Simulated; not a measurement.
# SrFeO3, PBE0: a self-consistent calculation at fixed positions

Program: an electronic-structure code (development build), plane waves with its own PAW datasets. The cell is a known structure type with other elements put in, at an estimated volume. It was generated, and needn't be a real material.

## Input

Lengths are in Å, energies in eV and positions fractional. Keys for the starting density, mixing and convergence are left out.

```yaml
crystal:
  lattice:
    - [3.776321, 0.0, 0.0]
    - [0.0, 3.776321, 0.0]
    - [0.0, 0.0, 3.776321]
  atoms:
    - { symbol: Sr, position: [0.0, 0.0, 0.0] }
    - { symbol: Fe, position: [0.5, 0.5, 0.5], spin: 4.0 }
    - { symbol: O, position: [0.0, 0.5, 0.5] }
    - { symbol: O, position: [0.5, 0.0, 0.5] }
    - { symbol: O, position: [0.5, 0.5, 0.0] }
kpoints:
  mp_grid: { grid: [5, 5, 5], shift: [0, 0, 0] }
magnetization:
  spin_polarized: true
scf:
  occupations: { method: fermi_dirac }
hamiltonian:
  pseudopotentials: { kind: paw }
  xc: pbe0
basis:
  ecutwfc: 420
```

## Result

- Free energy: -9730.2048 eV per cell, -1946.0410 eV per atom (its zero depends on the PAW datasets)
- Energy extrapolated to zero smearing: -9730.2019 eV per cell
- Valence electrons: 44
- k-points at the start of the run: 10
- Spin: collinear
- Total spin moment of the cell: about 4.0 μB

Electrons near each atom are the smooth valence density's integral over a sphere (radii in Å: Sr 1.40, Fe 1.40, O 0.95). The spheres may overlap, only waves up to 11 Å⁻¹ are summed, and the values aren't ionic charges. The spin moments are the program's own, from other spheres that don't overlap.

| Atom | Electrons | Spin moment, μB |
|---|---|---|
| Sr 1 | 8.10 | 0.00 |
| Fe 2 | 16.89 | 3.44 |
| O 3 | 5.77 | 0.08 |
| O 4 | 5.77 | 0.08 |
| O 5 | 5.77 | 0.08 |

Long-wave Fourier components of the smooth valence density, as its integral over the cell times exp(-iG·r), in electrons:

| h k l | d, Å | Re | Im |
|---|---|---|---|
| 0 0 1 | 3.776 | -11.5 | 0.00 |
| 0 1 0 | 3.776 | -11.5 | 0.00 |
| 1 0 0 | 3.776 | -11.5 | 0.00 |
| 0 1 1 | 2.670 | 10.1 | 0.00 |
| 0 1 -1 | 2.670 | 10.1 | 0.00 |
| 1 0 1 | 2.670 | 10.1 | 0.00 |
| 1 0 -1 | 2.670 | 10.1 | 0.00 |
| 1 1 0 | 2.670 | 10.1 | 0.00 |
| 1 -1 0 | 2.670 | 10.1 | 0.00 |
| 1 1 1 | 2.180 | 4.09 | 0.00 |
| 1 1 -1 | 2.180 | 4.09 | 0.00 |
| 1 -1 1 | 2.180 | 4.09 | 0.00 |
| 1 -1 -1 | 2.180 | 4.09 | 0.00 |
| 0 0 2 | 1.888 | 18.1 | 0.00 |

This state isn't known to be the ground state. A hybrid can settle in a wrong state on a partly filled d or f shell, so these values are doubtful.
